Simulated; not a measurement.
# InNHo3, B3LYP: a self-consistent calculation at fixed positions

Program: an electronic-structure code (development build), plane waves with its own PAW datasets. The cell matches entry 1533899 of the Crystallography Open Database, at 0.995 times its volume per atom.

## Input

Lengths are in Å, energies in eV and positions fractional. Keys for the starting density, mixing and convergence are left out.

```yaml
crystal:
  lattice:
    - [4.752339, 0.0, 0.0]
    - [0.0, 4.752339, 0.0]
    - [0.0, 0.0, 4.752339]
  atoms:
    - { symbol: In, position: [0.0, 0.0, 0.0] }
    - { symbol: "N", position: [0.5, 0.5, 0.5] }
    - { symbol: Ho, position: [0.5, 0.5, 0.0] }
    - { symbol: Ho, position: [0.0, 0.5, 0.5] }
    - { symbol: Ho, position: [0.5, 0.0, 0.5] }
kpoints:
  mp_grid: { grid: [2, 2, 2], shift: [0, 0, 0] }
magnetization:
  spin_polarized: false
scf:
  occupations: { method: fermi_dirac }
hamiltonian:
  pseudopotentials: { kind: paw }
  xc: b3lyp
basis:
  ecutwfc: 420
```

## Result

The hybrid ran on the mesh above. Its free energy and density were then corrected to a 4×4×4 mesh, by adding the change that a BLYP run showed between the two meshes.

- Free energy: -39984.0148 eV per cell, -7996.8030 eV per atom (its zero depends on the PAW datasets)
- Valence electrons: 81
- k-points at the start of the run: 4
- Spin: not polarised

Electrons near each atom are the smooth valence density's integral over a sphere (radii in Å: In 1.40, N 1.02, Ho 1.40). The spheres may overlap, only waves up to 11 Å⁻¹ are summed, and the values aren't ionic charges.

| Atom | Electrons |
|---|---|
| In 1 | 11.63 |
| N 2 | 4.95 |
| Ho 3 | 18.95 |
| Ho 4 | 18.95 |
| Ho 5 | 18.95 |

Long-wave Fourier components of the smooth valence density, as its integral over the cell times exp(-iG·r), in electrons:

| h k l | d, Å | Re | Im |
|---|---|---|---|
| 0 0 1 | 4.752 | -11.2 | 0.00 |
| 0 1 0 | 4.752 | -11.2 | 0.00 |
| 1 0 0 | 4.752 | -11.2 | 0.00 |
| 0 1 1 | 3.360 | -2.25 | 0.00 |
| 0 1 -1 | 3.360 | -2.25 | 0.00 |
| 1 0 1 | 3.360 | -2.25 | 0.00 |
| 1 0 -1 | 3.360 | -2.25 | 0.00 |
| 1 1 0 | 3.360 | -2.25 | 0.00 |
| 1 -1 0 | 3.360 | -2.25 | 0.00 |
| 1 1 1 | 2.744 | 41.6 | 0.00 |
| 1 1 -1 | 2.744 | 41.6 | 0.00 |
| 1 -1 1 | 2.744 | 41.6 | 0.00 |
| 1 -1 -1 | 2.744 | 41.6 | 0.00 |
| 0 0 2 | 2.376 | 42.2 | 0.00 |

A later search on this cell and these settings reached a lower state, so the state above isn't the ground state.
